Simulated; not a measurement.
# O8As2Ni2, PBE +U: a self-consistent calculation at fixed positions

Program: an electronic-structure code (development build), plane waves with its own PAW datasets. The cell is a slab in vacuum. It was generated, and needn't be a real material.

## Input

Lengths are in Å, energies in eV and positions fractional. Keys for the starting density, mixing and convergence are left out.

```yaml
crystal:
  lattice:
    - [9.615571, 0.0, 0.0]
    - [0.119772, 4.735439, 0.0]
    - [0.0, 0.0, 18.76531208]
  atoms:
    - { symbol: O, position: [0.229126, 0.211555, 0.45503242] }
    - { symbol: O, position: [0.987758, 0.760996, 0.45857525] }
    - { symbol: As, position: [0.362922, 0.479785, 0.45589368] }
    - { symbol: As, position: [0.85608, 0.518762, 0.45833901] }
    - { symbol: O, position: [0.265983, 0.708127, 0.5325685] }
    - { symbol: O, position: [0.956975, 0.276288, 0.53194847] }
    - { symbol: O, position: [0.462698, 0.259027, 0.54348795] }
    - { symbol: O, position: [0.762783, 0.718264, 0.54377144] }
    - { symbol: O, position: [0.536376, 0.752841, 0.45788642] }
    - { symbol: O, position: [0.70337, 0.229688, 0.45296342] }
    - { symbol: Ni, position: [0.618557, 0.001681, 0.54703658], spin: 2.0 }
    - { symbol: Ni, position: [0.121176, 0.002749, 0.52973358], spin: 2.0 }
kpoints:
  mp_grid: { grid: [2, 4, 1], shift: [0.5, 0.5, 0.0] }
magnetization:
  spin_polarized: true
scf:
  occupations: { method: fermi_dirac }
  lower_state_search: "off"
hamiltonian:
  pseudopotentials: { kind: paw }
  xc: pbe
  hubbard:
    projectors: all-electron-ortho-atomic
    sites: [{ species: Ni, l: d, u_eff: 3.06 }]
efield:
  axis: 3
  dipole_correction: true
basis:
  ecutwfc: 420
```

## Result

- Free energy: -25908.6074 eV per cell, -2159.0506 eV per atom (its zero depends on the PAW datasets)
- Energy extrapolated to zero smearing: -25908.4747 eV per cell
- Valence electrons: 114
- k-points at the start of the run: 4
- Spin: collinear
- Total spin moment of the cell: about 6.0 μB

Electrons near each atom are the smooth valence density's integral over a sphere (radii in Å: O 0.95, As 1.40, Ni 1.38). The spheres may overlap, only waves up to 11 Å⁻¹ are summed, and the values aren't ionic charges. The spin moments are the program's own, from other spheres that don't overlap.

| Atom | Electrons | Spin moment, μB |
|---|---|---|
| O 1 | 5.54 | 0.03 |
| O 2 | 5.59 | 0.07 |
| As 3 | 14.10 | -0.04 |
| As 4 | 14.48 | -0.03 |
| O 5 | 5.46 | 0.31 |
| O 6 | 5.41 | 0.50 |
| O 7 | 5.40 | 0.53 |
| O 8 | 5.44 | 0.44 |
| O 9 | 5.30 | 0.50 |
| O 10 | 5.34 | 0.30 |
| Ni 11 | 17.36 | 1.48 |
| Ni 12 | 17.26 | 1.47 |

Long-wave Fourier components of the smooth valence density, as its integral over the cell times exp(-iG·r), in electrons:

| h k l | d, Å | Re | Im |
|---|---|---|---|
| 0 0 1 | 18.765 | -109 | -0.26 |
| 1 0 0 | 9.613 | -1.61 | 1.94 |
| 0 0 2 | 9.383 | 95.4 | 0.16 |
| 1 0 1 | 8.555 | -0.04 | -2.74 |
| 1 0 -1 | 8.555 | 2.19 | -0.26 |
| 1 0 2 | 6.714 | 2.34 | 2.50 |
| 1 0 -2 | 6.714 | -1.52 | -1.92 |
| 0 0 3 | 6.255 | -74.8 | 0.53 |
| 1 0 3 | 5.243 | -4.78 | -1.23 |
| 1 0 -3 | 5.243 | -0.30 | 4.17 |
| 2 0 0 | 4.806 | -3.46 | -5.97 |
| 0 1 0 | 4.735 | 5.76 | -0.58 |
| 0 0 4 | 4.691 | 50.7 | -1.79 |
| 2 0 1 | 4.656 | 13.3 | 7.44 |

This state isn't known to be the ground state.
